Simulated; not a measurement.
# Y3Cd3Mg4In4, a composed functional: a self-consistent calculation at fixed positions

Program: an electronic-structure code (development build), plane waves with its own PAW datasets. The cell is a stack of two films. It was generated, and needn't be a real material.

## Input

Lengths are in Å, energies in eV and positions fractional. Keys for the starting density, mixing and convergence are left out.

```yaml
crystal:
  lattice:
    - [4.032424, 0.007192, -0.012957]
    - [0.008725, 4.802694, 0.01281]
    - [-0.056046, 0.045676, 17.264202]
  atoms:
    - { symbol: "Y", position: [0.043296, 0.277685, 0.072651] }
    - { symbol: "Y", position: [0.054204, 0.772083, 0.216359] }
    - { symbol: "Y", position: [0.068355, 0.291021, 0.374985] }
    - { symbol: Cd, position: [0.575275, 0.758898, 0.080503] }
    - { symbol: Cd, position: [0.575377, 0.284736, 0.225248] }
    - { symbol: Cd, position: [0.580145, 0.78118, 0.354167] }
    - { symbol: Mg, position: [0.605392, 0.002366, 0.524337] }
    - { symbol: Mg, position: [0.611959, 0.956304, 0.786745] }
    - { symbol: Mg, position: [0.614892, 0.45654, 0.658757] }
    - { symbol: Mg, position: [0.633435, 0.509733, 0.915187] }
    - { symbol: In, position: [0.159197, 0.979004, 0.653479] }
    - { symbol: In, position: [0.131135, 0.979164, 0.920068] }
    - { symbol: In, position: [0.130221, 0.451245, 0.522973] }
    - { symbol: In, position: [0.141821, 0.459702, 0.784652] }
kpoints:
  mp_grid: { grid: [5, 4, 1], shift: [0.0, 0.0, 0.0] }
magnetization:
  spin_polarized: false
scf:
  occupations: { method: gaussian, width: 0.1071 }
  lower_state_search: "off"
hamiltonian:
  pseudopotentials: { kind: paw }
  xc: { exchange: rpbe, correlation: pbe }
basis:
  ecutwfc: 420
```

## Result

- Free energy: -66486.6666 eV per cell, -4749.0476 eV per atom (its zero depends on the PAW datasets)
- Energy extrapolated to zero smearing: -66486.6358 eV per cell
- Valence electrons: 185
- k-points at the start of the run: 11
- Spin: not polarised

Electrons near each atom are the smooth valence density's integral over a sphere (radii in Å: Y 1.40, Cd 1.40, Mg 1.40, In 1.40). The spheres may overlap, only waves up to 11 Å⁻¹ are summed, and the values aren't ionic charges.

| Atom | Electrons |
|---|---|
| Y 1 | 8.87 |
| Y 2 | 8.91 |
| Y 3 | 8.92 |
| Cd 4 | 18.87 |
| Cd 5 | 18.86 |
| Cd 6 | 18.85 |
| Mg 7 | 8.88 |
| Mg 8 | 8.91 |
| Mg 9 | 8.92 |
| Mg 10 | 8.88 |
| In 11 | 11.52 |
| In 12 | 11.48 |
| In 13 | 11.58 |
| In 14 | 11.52 |

Long-wave Fourier components of the smooth valence density, as its integral over the cell times exp(-iG·r), in electrons:

| h k l | d, Å | Re | Im |
|---|---|---|---|
| 0 0 1 | 17.264 | 2.29 | -12.2 |
| 0 0 2 | 8.632 | -11.7 | -3.97 |
| 0 0 3 | 5.755 | 1.72 | 0.50 |
| 0 1 0 | 4.803 | -1.08 | 6.78 |
| 0 1 1 | 4.633 | 4.40 | 9.03 |
| 0 1 -1 | 4.621 | -4.44 | 5.62 |
| 0 0 4 | 4.316 | -7.41 | -10.6 |
| 0 1 2 | 4.206 | -2.52 | 8.26 |
| 0 1 -2 | 4.187 | 8.10 | 6.36 |
| 1 0 0 | 4.032 | -22.4 | 7.29 |
| 1 0 -1 | 3.932 | -18.1 | -12.1 |
| 1 0 1 | 3.921 | 14.0 | 21.9 |
| 0 1 3 | 3.697 | 23.5 | 14.8 |
| 0 1 -3 | 3.678 | -12.2 | 12.3 |

This state isn't known to be the ground state.
